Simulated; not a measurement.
# Pb4Mg4Ba2, r2SCAN with spin-orbit coupling: a self-consistent calculation at fixed positions

Program: an electronic-structure code (development build), plane waves with its own PAW datasets. The cell is strained, with displaced atoms. It was generated, and needn't be a real material.

## Input

Lengths are in Å, energies in eV and positions fractional. Keys for the starting density, mixing and convergence are left out.

```yaml
crystal:
  lattice:
    - [5.201645, -0.023746, -0.104125]
    - [-0.023746, 5.004424, 0.046926]
    - [-0.252191, 0.113656, 12.320621]
  atoms:
    - { symbol: Pb, position: [0.979525, 0.470059, 0.874881] }
    - { symbol: Pb, position: [0.486073, 0.043446, 0.124962] }
    - { symbol: Mg, position: [0.032914, 0.011317, 0.993523] }
    - { symbol: Mg, position: [0.518254, 0.474493, 0.990102] }
    - { symbol: Mg, position: [0.00268, 0.468664, 0.607825] }
    - { symbol: Mg, position: [0.48362, 0.95693, 0.342504] }
    - { symbol: Ba, position: [0.028232, 0.482495, 0.261433] }
    - { symbol: Ba, position: [0.447967, 0.978259, 0.732263] }
    - { symbol: Pb, position: [0.988071, 0.022709, 0.48956] }
    - { symbol: Pb, position: [0.477018, 0.487023, 0.479349] }
kpoints:
  mp_grid: { grid: [4, 4, 2], shift: [0.5, 0.5, 0.5] }
magnetization:
  noncollinear: true
  spin_orbit: true
scf:
  occupations: { method: fermi_dirac }
hamiltonian:
  pseudopotentials: { kind: paw_fr }
  xc: r2scan
basis:
  ecutwfc: 500
```

## Result

- Free energy: -67161.5286 eV per cell, -6716.1529 eV per atom (its zero depends on the PAW datasets)
- Energy extrapolated to zero smearing: -67161.4709 eV per cell
- Valence electrons: 116
- k-points at the start of the run: 16
- Spin: spinor wavefunctions, with every site's spin moment under 0.01 μB

Electrons near each atom are the smooth valence density's integral over a sphere (radii in Å: Pb 1.40, Mg 1.40, Ba 1.40). The spheres may overlap, only waves up to 11 Å⁻¹ are summed, and the values aren't ionic charges.

| Atom | Electrons |
|---|---|
| Pb 1 | 12.22 |
| Pb 2 | 12.27 |
| Mg 3 | 8.86 |
| Mg 4 | 8.84 |
| Mg 5 | 8.88 |
| Mg 6 | 8.91 |
| Ba 7 | 7.34 |
| Ba 8 | 7.31 |
| Pb 9 | 12.18 |
| Pb 10 | 12.16 |

Long-wave Fourier components of the smooth valence density, as its integral over the cell times exp(-iG·r), in electrons:

| h k l | d, Å | Re | Im |
|---|---|---|---|
| 0 0 1 | 12.312 | -2.90 | -3.69 |
| 0 0 2 | 6.156 | 24.9 | 5.33 |
| 1 0 0 | 5.198 | 0.24 | -5.40 |
| 0 1 0 | 5.004 | -0.40 | -8.70 |
| 1 0 -1 | 4.860 | -0.51 | -15.0 |
| 1 0 1 | 4.721 | -3.61 | 17.3 |
| 0 1 1 | 4.665 | 2.39 | -17.2 |
| 0 1 -1 | 4.606 | 1.01 | 11.2 |
| 0 0 3 | 4.104 | -2.62 | 2.79 |
| 1 0 -2 | 4.053 | 6.22 | -3.34 |
| 0 1 2 | 3.918 | -7.67 | -12.7 |
| 1 0 2 | 3.895 | 3.31 | 5.82 |
| 0 1 -2 | 3.848 | -0.82 | 2.17 |
| 1 -1 0 | 3.621 | -8.42 | 0.10 |

This state isn't known to be the ground state.
